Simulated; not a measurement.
# Sb2Au2I2, revPBE: a self-consistent calculation at fixed positions

Program: an electronic-structure code (development build), plane waves with its own PAW datasets. The cell is disordered. It was generated, and needn't be a real material.

## Input

Lengths are in Å, energies in eV and positions fractional. Keys for the starting density, mixing and convergence are left out.

```yaml
crystal:
  lattice:
    - [6.07151, 1.46514, 0.374878]
    - [0.239766, 6.644343, 1.767452]
    - [0.391277, -0.077832, 4.984807]
  atoms:
    - { symbol: Sb, position: [0.427132, 0.760514, 0.721581] }
    - { symbol: Sb, position: [0.224823, 0.537337, 0.345297] }
    - { symbol: Au, position: [0.745226, 0.803455, 0.152804] }
    - { symbol: Au, position: [0.915727, 0.384679, 0.917609] }
    - { symbol: I, position: [0.902183, 0.072496, 0.524457] }
    - { symbol: I, position: [0.456251, 0.257718, 0.899404] }
kpoints:
  mp_grid: { grid: [3, 3, 4], shift: [0.5, 0.5, 0.0] }
magnetization:
  spin_polarized: false
scf:
  occupations: { method: cold, width: 0.0476 }
  lower_state_search: "off"
hamiltonian:
  pseudopotentials: { kind: paw }
  xc: revpbe
basis:
  ecutwfc: 420
```

## Result

- Free energy: -54336.4656 eV per cell, -9056.0776 eV per atom (its zero depends on the PAW datasets)
- Energy extrapolated to zero smearing: -54336.4655 eV per cell
- Valence electrons: 102
- k-points at the start of the run: 19
- Spin: not polarised

Electrons near each atom are the smooth valence density's integral over a sphere (radii in Å: Sb 1.40, Au 1.40, I 1.40). The spheres may overlap, only waves up to 11 Å⁻¹ are summed, and the values aren't ionic charges.

| Atom | Electrons |
|---|---|
| Sb 1 | 12.78 |
| Sb 2 | 12.78 |
| Au 3 | 17.59 |
| Au 4 | 17.58 |
| I 5 | 14.98 |
| I 6 | 14.99 |

Long-wave Fourier components of the smooth valence density, as its integral over the cell times exp(-iG·r), in electrons:

| h k l | d, Å | Re | Im |
|---|---|---|---|
| 0 1 0 | 6.455 | -6.24 | -0.62 |
| 1 0 0 | 6.001 | 2.46 | 11.4 |
| 1 1 0 | 5.083 | -4.02 | 6.17 |
| 0 0 1 | 4.838 | 11.3 | 6.87 |
| 0 1 1 | 4.353 | 3.18 | -7.16 |
| 1 1 1 | 3.994 | -5.84 | 6.71 |
| 1 -1 0 | 3.927 | -0.27 | 25.9 |
| 1 0 1 | 3.901 | -3.31 | 1.67 |
| 1 0 -1 | 3.644 | -12.5 | 20.1 |
| 0 1 -1 | 3.521 | -25.7 | -9.02 |
| 0 2 0 | 3.228 | -13.3 | 9.66 |
| 1 2 0 | 3.200 | 14.3 | -5.56 |
| 1 -1 -1 | 3.188 | -9.55 | -4.66 |
| 1 1 -1 | 3.160 | -41.4 | -15.7 |

This state isn't known to be the ground state.
